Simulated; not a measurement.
# Ba3MgTa2N9, r2SCAN: a self-consistent calculation at fixed positions

Program: an electronic-structure code (development build), plane waves with its own PAW datasets. The cell is a known structure type with other elements put in, at an estimated volume. It was generated, and needn't be a real material.

## Input

Lengths are in Å, energies in eV and positions fractional. Keys for the starting density, mixing and convergence are left out.

```yaml
crystal:
  lattice:
    - [5.810196, 0.0, 0.0]
    - [-2.905093, 5.031777, 0.0]
    - [0.0, 0.0, 7.138415]
  atoms:
    - { symbol: Ba, position: [0.33333, 0.66667, 0.665] }
    - { symbol: Ba, position: [0.66667, 0.33333, 0.335] }
    - { symbol: Ba, position: [0.0, 0.0, 0.0] }
    - { symbol: Mg, position: [0.0, 0.0, 0.5] }
    - { symbol: Ta, position: [0.33333, 0.66667, 0.1776] }
    - { symbol: Ta, position: [0.66667, 0.33333, 0.8224] }
    - { symbol: "N", position: [0.5, 0.0, 0.0] }
    - { symbol: "N", position: [0.0, 0.5, 0.0] }
    - { symbol: "N", position: [0.5, 0.5, 0.0] }
    - { symbol: "N", position: [0.17082, 0.34164, 0.32515] }
    - { symbol: "N", position: [0.65836, 0.82918, 0.32515] }
    - { symbol: "N", position: [0.17082, 0.82918, 0.32515] }
    - { symbol: "N", position: [0.34164, 0.17082, 0.67485] }
    - { symbol: "N", position: [0.82918, 0.65836, 0.67485] }
    - { symbol: "N", position: [0.82918, 0.17082, 0.67485] }
kpoints:
  mp_grid: { grid: [4, 4, 3], shift: [0.0, 0.0, 0.5] }
magnetization:
  spin_polarized: false
scf:
  occupations: { method: fermi_dirac }
  lower_state_search: "off"
hamiltonian:
  pseudopotentials: { kind: paw }
  xc: r2scan
basis:
  ecutwfc: 500
```

## Result

- Free energy: -43175.3619 eV per cell, -2878.3575 eV per atom (its zero depends on the PAW datasets)
- Energy extrapolated to zero smearing: -43175.1507 eV per cell
- Valence electrons: 111
- k-points at the start of the run: 9
- Spin: not polarised

Electrons near each atom are the smooth valence density's integral over a sphere (radii in Å: Ba 1.40, Mg 1.40, Ta 1.40, N 1.02). The spheres may overlap, only waves up to 11 Å⁻¹ are summed, and the values aren't ionic charges.

| Atom | Electrons |
|---|---|
| Ba 1 | 7.44 |
| Ba 2 | 7.44 |
| Ba 3 | 7.44 |
| Mg 4 | 9.74 |
| Ta 5 | 12.16 |
| Ta 6 | 12.16 |
| N 7 | 4.76 |
| N 8 | 4.76 |
| N 9 | 4.76 |
| N 10 | 4.78 |
| N 11 | 4.78 |
| N 12 | 4.78 |
| N 13 | 4.78 |
| N 14 | 4.78 |
| N 15 | 4.78 |

Long-wave Fourier components of the smooth valence density, as its integral over the cell times exp(-iG·r), in electrons:

| h k l | d, Å | Re | Im |
|---|---|---|---|
| 0 0 1 | 7.138 | 1.77 | 0.00 |
| 0 1 0 | 5.032 | -2.00 | 0.00 |
| 1 0 0 | 5.032 | -2.00 | 0.00 |
| 1 -1 0 | 5.032 | -2.00 | 0.00 |
| 0 1 1 | 4.113 | 2.83 | 0.00 |
| 0 1 -1 | 4.113 | -21.6 | 0.00 |
| 1 0 1 | 4.113 | -21.6 | 0.00 |
| 1 0 -1 | 4.113 | 2.83 | 0.00 |
| 1 -1 1 | 4.113 | 2.83 | 0.00 |
| 1 -1 -1 | 4.113 | -21.6 | 0.00 |
| 0 0 2 | 3.569 | -3.76 | 0.00 |
| 0 1 2 | 2.911 | 19.3 | 0.00 |
| 0 1 -2 | 2.911 | 2.31 | 0.00 |
| 1 0 2 | 2.911 | 2.31 | 0.00 |

This state isn't known to be the ground state.
